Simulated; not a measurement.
# Rb4Te4B2, r2SCAN: a self-consistent calculation at fixed positions

Program: an electronic-structure code (development build), plane waves with its own PAW datasets. The cell is a known structure type with other elements put in, at an estimated volume. It was generated, and needn't be a real material.

## Input

Lengths are in Å, energies in eV and positions fractional. Keys for the starting density, mixing and convergence are left out.

```yaml
crystal:
  lattice:
    - [0.0, 0.0, 6.992264]
    - [7.799327, 0.0, 0.0]
    - [3.899663, 7.442809, -3.496132]
  atoms:
    - { symbol: Rb, position: [0.14641, 0.18569, 0.29282] }
    - { symbol: Rb, position: [0.85359, 0.81431, 0.70718] }
    - { symbol: Rb, position: [0.35359, 0.47851, 0.70718] }
    - { symbol: Rb, position: [0.64641, 0.52149, 0.29282] }
    - { symbol: Te, position: [0.89905, 0.28505, 0.7981] }
    - { symbol: Te, position: [0.10095, 0.71495, 0.2019] }
    - { symbol: Te, position: [0.60095, 0.08315, 0.2019] }
    - { symbol: Te, position: [0.39905, 0.91685, 0.7981] }
    - { symbol: B, position: [0.25, 0.0, 0.0] }
    - { symbol: B, position: [0.75, 0.0, 0.0] }
kpoints:
  mp_grid: { grid: [3, 3, 3], shift: [0.0, 0.0, 0.0] }
magnetization:
  spin_polarized: false
scf:
  occupations: { method: methfessel_paxton, width: 0.0731 }
  lower_state_search: "off"
hamiltonian:
  pseudopotentials: { kind: paw }
  xc: r2scan
basis:
  ecutwfc: 500
```

## Result

- Free energy: -41406.6632 eV per cell, -4140.6663 eV per atom (its zero depends on the PAW datasets)
- Energy extrapolated to zero smearing: -41406.6639 eV per cell
- Valence electrons: 106
- k-points at the start of the run: 8
- Spin: not polarised

Electrons near each atom are the smooth valence density's integral over a sphere (radii in Å: Rb 1.40, Te 1.40, B 1.15). The spheres may overlap, only waves up to 11 Å⁻¹ are summed, and the values aren't ionic charges.

| Atom | Electrons |
|---|---|
| Rb 1 | 7.45 |
| Rb 2 | 7.45 |
| Rb 3 | 7.45 |
| Rb 4 | 7.45 |
| Te 5 | 14.06 |
| Te 6 | 14.06 |
| Te 7 | 14.06 |
| Te 8 | 14.06 |
| B 9 | 2.07 |
| B 10 | 2.07 |

Long-wave Fourier components of the smooth valence density, as its integral over the cell times exp(-iG·r), in electrons:

| h k l | d, Å | Re | Im |
|---|---|---|---|
| 0 0 1 | 7.443 | 14.5 | 0.00 |
| 0 1 0 | 6.909 | 14.8 | 0.00 |
| 0 1 1 | 6.909 | 14.8 | 0.00 |
| 1 1 -1 | 4.266 | -22.7 | 0.00 |
| 1 -1 0 | 4.266 | -22.7 | 0.00 |
| 1 1 1 | 4.266 | 22.7 | 0.00 |
| 1 -1 -2 | 4.266 | 22.7 | 0.00 |
| 0 1 2 | 4.186 | 7.64 | 0.00 |
| 0 1 -1 | 4.186 | 7.64 | 0.00 |
| 0 2 1 | 3.900 | -38.8 | 0.00 |
| 0 0 2 | 3.721 | -51.3 | 0.00 |
| 2 0 -1 | 3.496 | 59.2 | 0.00 |
| 0 2 0 | 3.454 | -3.00 | 0.00 |
| 0 2 2 | 3.454 | -3.00 | 0.00 |

This state isn't known to be the ground state.
